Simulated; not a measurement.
# Te4Au2Cl2, a composed functional: a self-consistent calculation at fixed positions

Program: an electronic-structure code (development build), plane waves with its own PAW datasets. The cell is strained, with displaced atoms. It was generated, and needn't be a real material.

## Input

Lengths are in Å, energies in eV and positions fractional. Keys for the starting density, mixing and convergence are left out.

```yaml
crystal:
  lattice:
    - [3.888815, 0.004032, 0.033194]
    - [1.938456, -5.79831, 0.029675]
    - [-0.072441, 0.019336, -8.657757]
  atoms:
    - { symbol: Te, position: [0.688323, 0.759675, 0.943596] }
    - { symbol: Te, position: [0.410902, 0.209287, 0.445231] }
    - { symbol: Te, position: [0.391003, 0.199155, 0.053543] }
    - { symbol: Te, position: [0.539654, 0.800875, 0.574712] }
    - { symbol: Au, position: [0.050363, 0.819386, 0.737668] }
    - { symbol: Au, position: [0.893607, 0.185953, 0.242128] }
    - { symbol: Cl, position: [0.829111, 0.347867, 0.800045] }
    - { symbol: Cl, position: [0.214876, 0.651588, 0.276298] }
kpoints:
  mp_grid: { grid: [5, 3, 2], shift: [0.5, 0.0, 0.5] }
magnetization:
  spin_polarized: false
scf:
  occupations: { method: fermi_dirac }
  lower_state_search: "off"
hamiltonian:
  pseudopotentials: { kind: paw }
  xc: { exchange: { rpw86: 0.4, pbe: 0.6 }, correlation: lyp }
basis:
  ecutwfc: 420
```

## Result

- Free energy: -56491.2673 eV per cell, -7061.4084 eV per atom (its zero depends on the PAW datasets)
- Energy extrapolated to zero smearing: -56491.2459 eV per cell
- Valence electrons: 116
- k-points at the start of the run: 15
- Spin: not polarised

Electrons near each atom are the smooth valence density's integral over a sphere (radii in Å: Te 1.40, Au 1.40, Cl 1.28). The spheres may overlap, only waves up to 11 Å⁻¹ are summed, and the values aren't ionic charges.

| Atom | Electrons |
|---|---|
| Te 1 | 14.26 |
| Te 2 | 14.22 |
| Te 3 | 14.26 |
| Te 4 | 14.45 |
| Au 5 | 18.36 |
| Au 6 | 18.12 |
| Cl 7 | 6.25 |
| Cl 8 | 6.20 |

Long-wave Fourier components of the smooth valence density, as its integral over the cell times exp(-iG·r), in electrons:

| h k l | d, Å | Re | Im |
|---|---|---|---|
| 0 0 1 | 8.657 | 1.15 | 1.63 |
| 0 1 0 | 5.800 | 19.2 | 0.18 |
| 0 1 -1 | 4.829 | 34.7 | -2.85 |
| 0 1 1 | 4.809 | -40.1 | -2.31 |
| 0 0 2 | 4.328 | -3.63 | -0.87 |
| 1 0 0 | 3.689 | -5.69 | 3.86 |
| 1 1 0 | 3.684 | -7.16 | 3.39 |
| 0 1 -2 | 3.477 | -2.21 | 4.16 |
| 0 1 2 | 3.462 | 3.74 | -8.18 |
| 1 0 -1 | 3.412 | 9.79 | 5.37 |
| 1 1 -1 | 3.412 | -5.55 | 4.57 |
| 1 0 1 | 3.376 | 2.08 | 10.8 |
| 1 1 1 | 3.369 | -5.05 | -3.44 |
| 0 2 0 | 2.900 | -49.0 | -2.83 |

This state isn't known to be the ground state.
